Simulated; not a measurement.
# AgO4, a composed functional: a self-consistent calculation at fixed positions

Program: an electronic-structure code (development build), plane waves with its own PAW datasets. The system is an isolated atom, molecule or cluster in a periodic box.

## Input

Lengths are in Å, energies in eV and positions fractional. Keys for the starting density, mixing and convergence are left out.

```yaml
crystal:
  lattice:
    - [11.807246, 0.0, 0.0]
    - [0.0, 11.807246, 0.0]
    - [0.0, 0.0, 11.807246]
  atoms:
    - { symbol: Ag, position: [0.5, 0.5, 0.5], spin: 0.2 }
    - { symbol: O, position: [0.644164373, 0.5, 0.5], spin: 0.2 }
    - { symbol: O, position: [0.5, 0.644164373, 0.5], spin: 0.2 }
    - { symbol: O, position: [0.355835627, 0.5, 0.5], spin: 0.2 }
    - { symbol: O, position: [0.5, 0.355835627, 0.5], spin: 0.2 }
kpoints:
  mp_grid: { grid: [1, 1, 1], shift: [0.0, 0.0, 0.0] }
magnetization:
  spin_polarized: true
scf:
  occupations: { method: fermi_dirac }
hamiltonian:
  pseudopotentials: { kind: paw }
  xc: { exchange: r2scan, correlation: pbesol }
basis:
  ecutwfc: 500
```

## Result

- Free energy: -9871.3102 eV per cell, -1974.2620 eV per atom (its zero depends on the PAW datasets)
- Energy extrapolated to zero smearing: -9871.3022 eV per cell
- Valence electrons: 43
- k-points at the start of the run: 1
- Spin: collinear
- Total spin moment of the cell: about 5.0 μB

Electrons near each atom are the smooth valence density's integral over a sphere (radii in Å: Ag 1.40, O 0.95). The spheres may overlap, only waves up to 11 Å⁻¹ are summed, and the values aren't ionic charges. The spin moments are the program's own, from other spheres that don't overlap.

| Atom | Electrons | Spin moment, μB |
|---|---|---|
| Ag 1 | 20.89 | 0.50 |
| O 2 | 5.54 | 0.90 |
| O 3 | 5.54 | 0.90 |
| O 4 | 5.54 | 0.90 |
| O 5 | 5.54 | 0.90 |

Long-wave Fourier components of the smooth valence density, as its integral over the cell times exp(-iG·r), in electrons:

| h k l | d, Å | Re | Im |
|---|---|---|---|
| 0 0 1 | 11.807 | -41.9 | 0.00 |
| 0 1 0 | 11.807 | -37.2 | 0.00 |
| 1 0 0 | 11.807 | -37.2 | 0.00 |
| 0 1 1 | 8.349 | 36.3 | 0.00 |
| 0 1 -1 | 8.349 | 36.3 | 0.00 |
| 1 0 1 | 8.349 | 36.3 | 0.00 |
| 1 0 -1 | 8.349 | 36.3 | 0.00 |
| 1 1 0 | 8.349 | 31.7 | 0.00 |
| 1 -1 0 | 8.349 | 31.7 | 0.00 |
| 1 1 1 | 6.817 | -31.0 | 0.00 |
| 1 1 -1 | 6.817 | -31.0 | 0.00 |
| 1 -1 1 | 6.817 | -31.0 | 0.00 |
| 1 -1 -1 | 6.817 | -31.0 | 0.00 |
| 0 0 2 | 5.904 | 38.9 | 0.00 |

This state isn't known to be the ground state.
